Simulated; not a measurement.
# Pt3Pb, HSE06 with spin-orbit coupling: a self-consistent calculation at fixed positions

Program: an electronic-structure code (development build), plane waves with its own PAW datasets. The cell is strained, with displaced atoms. It was generated, and needn't be a real material.

## Input

Lengths are in Å, energies in eV and positions fractional. Keys for the starting density, mixing and convergence are left out.

```yaml
crystal:
  lattice:
    - [4.064951, 0.080998, -0.05923]
    - [0.080998, 4.172092, -0.016892]
    - [-0.05923, -0.016892, 3.97771]
  atoms:
    - { symbol: Pt, position: [0.017828, 0.490286, 0.499025] }
    - { symbol: Pt, position: [0.5057, 0.997357, 0.494119] }
    - { symbol: Pt, position: [0.48559, 0.497905, 0.006989] }
    - { symbol: Pb, position: [0.997497, 0.997618, 0.982865] }
kpoints:
  mp_grid: { grid: [3, 3, 3], shift: [0, 0, 0] }
magnetization:
  noncollinear: true
  spin_orbit: true
scf:
  occupations: { method: methfessel_paxton, width: 0.1301 }
hamiltonian:
  pseudopotentials: { kind: paw_fr }
  xc: hse06
basis:
  ecutwfc: 420
```

## Result

The hybrid ran on the mesh above. Its free energy and density were then corrected to a 5×4×5 mesh, by adding the change that a PBE run showed between the two meshes.

- Free energy: -49532.0876 eV per cell, -12383.0219 eV per atom (its zero depends on the PAW datasets)
- Valence electrons: 68
- k-points at the start of the run: 14
- Spin: spinor wavefunctions, with every site's spin moment under 0.01 μB

Electrons near each atom are the smooth valence density's integral over a sphere (radii in Å: Pt 1.40, Pb 1.40). The spheres may overlap, only waves up to 11 Å⁻¹ are summed, and the values aren't ionic charges.

| Atom | Electrons |
|---|---|
| Pt 1 | 17.04 |
| Pt 2 | 17.04 |
| Pt 3 | 17.03 |
| Pb 4 | 12.19 |

Long-wave Fourier components of the smooth valence density, as its integral over the cell times exp(-iG·r), in electrons:

| h k l | d, Å | Re | Im |
|---|---|---|---|
| 0 1 0 | 4.170 | -3.92 | -0.64 |
| 1 0 0 | 4.061 | -3.96 | -2.10 |
| 0 0 1 | 3.976 | -3.97 | -0.14 |
| 1 1 0 | 2.968 | -3.42 | 2.11 |
| 0 1 -1 | 2.888 | -3.34 | -0.47 |
| 1 0 -1 | 2.884 | -3.19 | -1.60 |
| 0 1 1 | 2.867 | -3.35 | 1.34 |
| 1 -1 0 | 2.854 | -3.14 | 3.15 |
| 1 0 1 | 2.801 | -3.20 | 1.46 |
| 1 1 -1 | 2.409 | 31.0 | -0.14 |
| 1 1 1 | 2.349 | 30.0 | 1.03 |
| 1 -1 -1 | 2.336 | 29.6 | -1.77 |
| 1 -1 1 | 2.302 | 29.1 | -0.60 |
| 0 2 0 | 2.085 | 25.0 | 1.38 |

This state isn't known to be the ground state.
